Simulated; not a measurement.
# Os2P4C, PBE: a self-consistent calculation at fixed positions

Program: an electronic-structure code (development build), plane waves with its own PAW datasets. The cell is a crystal's, with a point defect. It was generated, and needn't be a real material.

## Input

Lengths are in Å, energies in eV and positions fractional. Keys for the starting density, mixing and convergence are left out.

```yaml
crystal:
  lattice:
    - [5.139632, 0.01638, -0.021231]
    - [0.018924, 5.874576, 0.045837]
    - [-0.012127, 0.022663, 2.874737]
  atoms:
    - { symbol: Os, position: [0.017939, 0.004465, 0.020001] }
    - { symbol: Os, position: [0.511496, 0.484642, 0.505889] }
    - { symbol: P, position: [0.164112, 0.332517, 0.967153] }
    - { symbol: P, position: [0.829709, 0.610756, 0.023379] }
    - { symbol: P, position: [0.675032, 0.161865, 0.466426] }
    - { symbol: P, position: [0.329425, 0.9003, 0.488914] }
    - { symbol: C, position: [0.173689, 0.669658, 0.078002] }
kpoints:
  mp_grid: { grid: [4, 3, 6], shift: [0.5, 0.0, 0.5] }
magnetization:
  spin_polarized: false
scf:
  occupations: { method: fermi_dirac }
  lower_state_search: "off"
hamiltonian:
  pseudopotentials: { kind: paw }
  xc: pbe
basis:
  ecutwfc: 420
```

## Result

- Free energy: -26037.4891 eV per cell, -3719.6413 eV per atom (its zero depends on the PAW datasets)
- Energy extrapolated to zero smearing: -26037.4387 eV per cell
- Valence electrons: 56
- k-points at the start of the run: 36
- Spin: not polarised

Electrons near each atom are the smooth valence density's integral over a sphere (radii in Å: Os 1.40, P 1.39, C 1.06). The spheres may overlap, only waves up to 11 Å⁻¹ are summed, and the values aren't ionic charges.

| Atom | Electrons |
|---|---|
| Os 1 | 15.86 |
| Os 2 | 15.60 |
| P 3 | 5.58 |
| P 4 | 5.51 |
| P 5 | 5.38 |
| P 6 | 5.51 |
| C 7 | 4.10 |

Long-wave Fourier components of the smooth valence density, as its integral over the cell times exp(-iG·r), in electrons:

| h k l | d, Å | Re | Im |
|---|---|---|---|
| 0 1 0 | 5.874 | -1.35 | -0.60 |
| 1 0 0 | 5.139 | 1.69 | -3.29 |
| 1 1 0 | 3.880 | 20.5 | -0.37 |
| 1 -1 0 | 3.856 | 16.2 | -4.05 |
| 0 2 0 | 2.937 | 15.6 | -0.83 |
| 0 0 1 | 2.874 | 1.85 | -2.15 |
| 0 1 1 | 2.598 | 12.4 | 1.02 |
| 2 0 0 | 2.570 | 11.3 | -4.64 |
| 0 1 -1 | 2.566 | 10.4 | 3.02 |
| 1 2 0 | 2.557 | 1.50 | -2.41 |
| 1 -2 0 | 2.543 | -2.39 | 3.30 |
| 1 0 -1 | 2.518 | 18.0 | -1.42 |
| 1 0 1 | 2.500 | 17.0 | -4.24 |
| 2 1 0 | 2.360 | -0.76 | -1.38 |

This state isn't known to be the ground state.
